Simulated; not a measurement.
# Au6Pb4Sb2, r2SCAN: a self-consistent calculation at fixed positions

Program: an electronic-structure code (development build), plane waves with its own PAW datasets. The cell is disordered. It was generated, and needn't be a real material.

## Input

Lengths are in Å, energies in eV and positions fractional. Keys for the starting density, mixing and convergence are left out.

```yaml
crystal:
  lattice:
    - [6.424419, 1.146995, 0.187539]
    - [0.76264, 6.369013, 0.086376]
    - [0.27221, -0.463458, 7.291232]
  atoms:
    - { symbol: Au, position: [0.928251, 0.300765, 0.450685] }
    - { symbol: Au, position: [0.233625, 0.499645, 0.615222] }
    - { symbol: Pb, position: [0.792954, 0.878578, 0.543875] }
    - { symbol: Pb, position: [0.38848, 0.104702, 0.365133] }
    - { symbol: Pb, position: [0.830868, 0.558397, 0.839216] }
    - { symbol: Pb, position: [0.534928, 0.614548, 0.349808] }
    - { symbol: Sb, position: [0.100488, 0.621234, 0.253806] }
    - { symbol: Sb, position: [0.166314, 0.985392, 0.69253] }
    - { symbol: Au, position: [0.535591, 0.003043, 0.88811] }
    - { symbol: Au, position: [0.120759, 0.227857, 0.045134] }
    - { symbol: Au, position: [0.808592, 0.032372, 0.172654] }
    - { symbol: Au, position: [0.430241, 0.469338, 0.959418] }
kpoints:
  mp_grid: { grid: [3, 3, 3], shift: [0.5, 0.0, 0.0] }
magnetization:
  spin_polarized: false
scf:
  occupations: { method: fermi_dirac, width: 0.0576 }
  lower_state_search: "off"
hamiltonian:
  pseudopotentials: { kind: paw }
  xc: r2scan
basis:
  ecutwfc: 500
```

## Result

- Free energy: -139660.2440 eV per cell, -11638.3537 eV per atom (its zero depends on the PAW datasets)
- Energy extrapolated to zero smearing: -139660.2136 eV per cell
- Valence electrons: 200
- k-points at the start of the run: 14
- Spin: not polarised

Electrons near each atom are the smooth valence density's integral over a sphere (radii in Å: Au 1.40, Pb 1.40, Sb 1.40). The spheres may overlap, only waves up to 11 Å⁻¹ are summed, and the values aren't ionic charges.

| Atom | Electrons |
|---|---|
| Au 1 | 17.86 |
| Au 2 | 17.85 |
| Pb 3 | 12.14 |
| Pb 4 | 12.11 |
| Pb 5 | 11.99 |
| Pb 6 | 12.06 |
| Sb 7 | 13.10 |
| Sb 8 | 13.04 |
| Au 9 | 17.82 |
| Au 10 | 17.85 |
| Au 11 | 17.82 |
| Au 12 | 17.77 |

Long-wave Fourier components of the smooth valence density, as its integral over the cell times exp(-iG·r), in electrons:

| h k l | d, Å | Re | Im |
|---|---|---|---|
| 0 0 1 | 7.285 | -0.36 | -4.64 |
| 1 0 0 | 6.229 | 8.72 | -10.9 |
| 0 1 0 | 6.123 | -1.43 | -16.6 |
| 1 1 0 | 5.200 | -15.9 | 9.17 |
| 1 0 1 | 4.908 | -6.91 | -9.24 |
| 0 1 -1 | 4.842 | 13.1 | -7.39 |
| 1 0 -1 | 4.578 | -27.1 | 9.03 |
| 0 1 1 | 4.547 | -2.57 | -13.7 |
| 1 1 1 | 4.242 | 1.41 | -5.04 |
| 1 1 -1 | 4.223 | -7.76 | 14.0 |
| 1 -1 0 | 3.837 | 8.72 | 32.9 |
| 0 0 2 | 3.643 | 12.6 | 10.3 |
| 1 -1 1 | 3.518 | 26.7 | -0.12 |
| 1 -1 -1 | 3.284 | -4.29 | -3.85 |

This state isn't known to be the ground state.
